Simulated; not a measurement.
# Cd2C2O6, PBE with spin-orbit coupling: a self-consistent calculation at fixed positions

Program: an electronic-structure code (development build), plane waves with its own PAW datasets. The cell matches entry 9010203 of the Crystallography Open Database, at 1.035 times its volume per atom.

## Input

Lengths are in Å, energies in eV and positions fractional. Keys for the starting density, mixing and convergence are left out.

```yaml
crystal:
  lattice:
    - [2.488512, 4.310228, 0.0]
    - [-2.488512, 4.310228, 0.0]
    - [-2.488512, 1.436739, 5.49445]
  atoms:
    - { symbol: Cd, position: [0.0, 0.0, 0.0] }
    - { symbol: Cd, position: [0.5, 0.0, 0.5] }
    - { symbol: C, position: [0.25, 0.5, 0.75] }
    - { symbol: C, position: [0.75, 0.5, 0.25] }
    - { symbol: O, position: [0.51, 0.24, 0.75] }
    - { symbol: O, position: [0.25, 0.76, 0.75] }
    - { symbol: O, position: [0.99, 0.5, 0.75] }
    - { symbol: O, position: [0.49, 0.76, 0.25] }
    - { symbol: O, position: [0.75, 0.24, 0.25] }
    - { symbol: O, position: [0.01, 0.5, 0.25] }
kpoints:
  mp_grid: { grid: [4, 5, 4], shift: [0.0, 0.5, 0.5] }
magnetization:
  noncollinear: true
  spin_orbit: true
scf:
  occupations: { method: fermi_dirac }
hamiltonian:
  pseudopotentials: { kind: paw_fr }
  xc: pbe
basis:
  ecutwfc: 420
```

## Result

- Free energy: -20419.4729 eV per cell, -2041.9473 eV per atom (its zero depends on the PAW datasets)
- Energy extrapolated to zero smearing: -20419.4729 eV per cell
- Valence electrons: 84
- k-points at the start of the run: 40
- Spin: spinor wavefunctions, with every site's spin moment under 0.01 μB

Electrons near each atom are the smooth valence density's integral over a sphere (radii in Å: Cd 1.40, C 1.06, O 0.95). The spheres may overlap, only waves up to 11 Å⁻¹ are summed, and the values aren't ionic charges.

| Atom | Electrons |
|---|---|
| Cd 1 | 18.60 |
| Cd 2 | 18.60 |
| C 3 | 5.86 |
| C 4 | 5.86 |
| O 5 | 5.94 |
| O 6 | 5.94 |
| O 7 | 5.94 |
| O 8 | 5.94 |
| O 9 | 5.94 |
| O 10 | 5.94 |

Long-wave Fourier components of the smooth valence density, as its integral over the cell times exp(-iG·r), in electrons:

| h k l | d, Å | Re | Im |
|---|---|---|---|
| 1 1 1 | 3.819 | 16.8 | 0.00 |
| 1 0 -1 | 3.819 | 16.8 | 0.00 |
| 0 1 0 | 3.819 | 16.8 | 0.00 |
| 0 1 2 | 2.979 | 38.5 | 0.00 |
| 1 0 1 | 2.979 | 38.5 | 0.00 |
| 1 1 -1 | 2.979 | 38.5 | 0.00 |
| 0 0 2 | 2.747 | -3.64 | 0.00 |
| 2 1 0 | 2.489 | 17.8 | 0.00 |
| 1 2 1 | 2.489 | 17.8 | 0.00 |
| 1 -1 -1 | 2.489 | 17.8 | 0.00 |
| 1 2 2 | 2.267 | -15.0 | 0.00 |
| 1 -1 -2 | 2.267 | 15.0 | 0.00 |
| 2 1 -1 | 2.267 | -15.0 | 0.00 |
| 1 2 0 | 2.267 | 15.0 | 0.00 |

This state isn't known to be the ground state.
